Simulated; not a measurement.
# Na4O8Ga4, r2SCAN: a self-consistent calculation at fixed positions

Program: an electronic-structure code (development build), plane waves with its own PAW datasets. The cell is a slab in vacuum. It was generated, and needn't be a real material.

## Input

Lengths are in Å, energies in eV and positions fractional. Keys for the starting density, mixing and convergence are left out.

```yaml
crystal:
  lattice:
    - [5.633872, 0.0, 0.0]
    - [0.505018, -5.601937, 0.0]
    - [0.0, 0.0, 17.383393]
  atoms:
    - { symbol: Na, position: [0.560659, 0.999148, 0.150432] }
    - { symbol: Na, position: [0.382088, 0.531392, 0.251064] }
    - { symbol: Na, position: [0.856004, 0.516213, 0.351931] }
    - { symbol: Na, position: [0.059514, 0.012751, 0.048798] }
    - { symbol: O, position: [0.334806, 0.126015, 0.269922] }
    - { symbol: O, position: [0.564208, 0.595673, 0.139352] }
    - { symbol: O, position: [0.101564, 0.572817, 0.066185] }
    - { symbol: O, position: [0.823514, 0.107482, 0.341683] }
    - { symbol: O, position: [0.931517, 0.184612, 0.171839] }
    - { symbol: O, position: [0.99644, 0.685268, 0.237002] }
    - { symbol: O, position: [0.458471, 0.700919, 0.359758] }
    - { symbol: O, position: [0.448249, 0.121103, 0.027638] }
    - { symbol: Ga, position: [0.023224, 0.01519, 0.250928] }
    - { symbol: Ga, position: [0.895896, 0.504953, 0.151053] }
    - { symbol: Ga, position: [0.42428, 0.493282, 0.05198] }
    - { symbol: Ga, position: [0.474642, 0.023483, 0.359371] }
kpoints:
  mp_grid: { grid: [3, 3, 1], shift: [0.0, 0.5, 0.0] }
magnetization:
  spin_polarized: false
scf:
  occupations: { method: fermi_dirac, width: 0.0133 }
  lower_state_search: "off"
hamiltonian:
  pseudopotentials: { kind: paw }
  xc: r2scan
basis:
  ecutwfc: 500
```

## Result

- Free energy: -25667.7507 eV per cell, -1604.2344 eV per atom (its zero depends on the PAW datasets)
- Energy extrapolated to zero smearing: -25667.7507 eV per cell
- Valence electrons: 136
- k-points at the start of the run: 5
- Spin: not polarised

Electrons near each atom are the smooth valence density's integral over a sphere (radii in Å: Na 1.40, O 0.95, Ga 1.40). The spheres may overlap, only waves up to 11 Å⁻¹ are summed, and the values aren't ionic charges.

| Atom | Electrons |
|---|---|
| Na 1 | 8.37 |
| Na 2 | 8.50 |
| Na 3 | 8.27 |
| Na 4 | 8.23 |
| O 5 | 5.72 |
| O 6 | 5.73 |
| O 7 | 5.68 |
| O 8 | 5.60 |
| O 9 | 5.84 |
| O 10 | 5.71 |
| O 11 | 5.60 |
| O 12 | 5.47 |
| Ga 13 | 13.12 |
| Ga 14 | 12.89 |
| Ga 15 | 12.44 |
| Ga 16 | 12.57 |

Long-wave Fourier components of the smooth valence density, as its integral over the cell times exp(-iG·r), in electrons:

| h k l | d, Å | Re | Im |
|---|---|---|---|
| 0 0 1 | 17.383 | 30.3 | -97.8 |
| 0 0 2 | 8.692 | -25.4 | -16.8 |
| 0 0 3 | 5.795 | 18.3 | -13.5 |
| 1 0 0 | 5.611 | -3.13 | -2.55 |
| 0 1 0 | 5.602 | 1.18 | -1.44 |
| 1 0 1 | 5.340 | 5.95 | -11.1 |
| 1 0 -1 | 5.340 | 0.80 | -5.07 |
| 0 1 1 | 5.332 | -11.0 | -6.00 |
| 0 1 -1 | 5.332 | -12.1 | -0.28 |
| 1 0 2 | 4.714 | -13.8 | -17.4 |
| 1 0 -2 | 4.714 | -12.3 | 4.07 |
| 0 1 2 | 4.709 | -7.67 | 14.6 |
| 0 1 -2 | 4.709 | -6.69 | -18.6 |
| 0 0 4 | 4.346 | -9.37 | -23.9 |

This state isn't known to be the ground state.
